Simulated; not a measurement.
# PCo, r2SCAN: a self-consistent calculation at fixed positions

Program: an electronic-structure code (development build), plane waves with its own PAW datasets. The cell is a known structure type with other elements put in, at an estimated volume. It was generated, and needn't be a real material.

## Input

Lengths are in Å, energies in eV and positions fractional. Keys for the starting density, mixing and convergence are left out.

```yaml
crystal:
  lattice:
    - [0.0, 2.34056461, 2.34056461]
    - [2.34056461, 0.0, 2.34056461]
    - [2.34056461, 2.34056461, 0.0]
  atoms:
    - { symbol: P, position: [0.0, 0.0, 0.0] }
    - { symbol: Co, position: [0.5, 0.5, 0.5] }
kpoints:
  mp_grid: { grid: [7, 7, 7], shift: [0.0, 0.0, 0.0] }
magnetization:
  spin_polarized: false
scf:
  occupations: { method: fermi_dirac }
  lower_state_search: "off"
hamiltonian:
  pseudopotentials: { kind: paw }
  xc: r2scan
basis:
  ecutwfc: 500
```

## Result

- Free energy: -5890.5971 eV per cell, -2945.2986 eV per atom (its zero depends on the PAW datasets)
- Energy extrapolated to zero smearing: -5890.5702 eV per cell
- Valence electrons: 22
- k-points at the start of the run: 20
- Spin: not polarised

Electrons near each atom are the smooth valence density's integral over a sphere (radii in Å: P 1.39, Co 1.39). The spheres may overlap, only waves up to 11 Å⁻¹ are summed, and the values aren't ionic charges.

| Atom | Electrons |
|---|---|
| P 1 | 4.71 |
| Co 2 | 17.02 |

Long-wave Fourier components of the smooth valence density, as its integral over the cell times exp(-iG·r), in electrons:

| h k l | d, Å | Re | Im |
|---|---|---|---|
| 0 0 1 | 2.703 | -10.6 | 0.00 |
| 0 1 0 | 2.703 | -10.6 | 0.00 |
| 1 0 0 | 2.703 | -10.6 | 0.00 |
| 1 1 1 | 2.703 | -10.6 | 0.00 |
| 0 1 1 | 2.341 | 11.6 | 0.00 |
| 1 0 1 | 2.341 | 11.6 | 0.00 |
| 1 1 0 | 2.341 | 11.6 | 0.00 |
| 0 1 -1 | 1.655 | 7.88 | 0.00 |
| 1 0 -1 | 1.655 | 7.88 | 0.00 |
| 1 1 2 | 1.655 | 7.88 | 0.00 |
| 1 2 1 | 1.655 | 7.88 | 0.00 |
| 1 -1 0 | 1.655 | 7.88 | 0.00 |
| 2 1 1 | 1.655 | 7.88 | 0.00 |
| 0 1 2 | 1.411 | -6.77 | 0.00 |

This state isn't known to be the ground state.
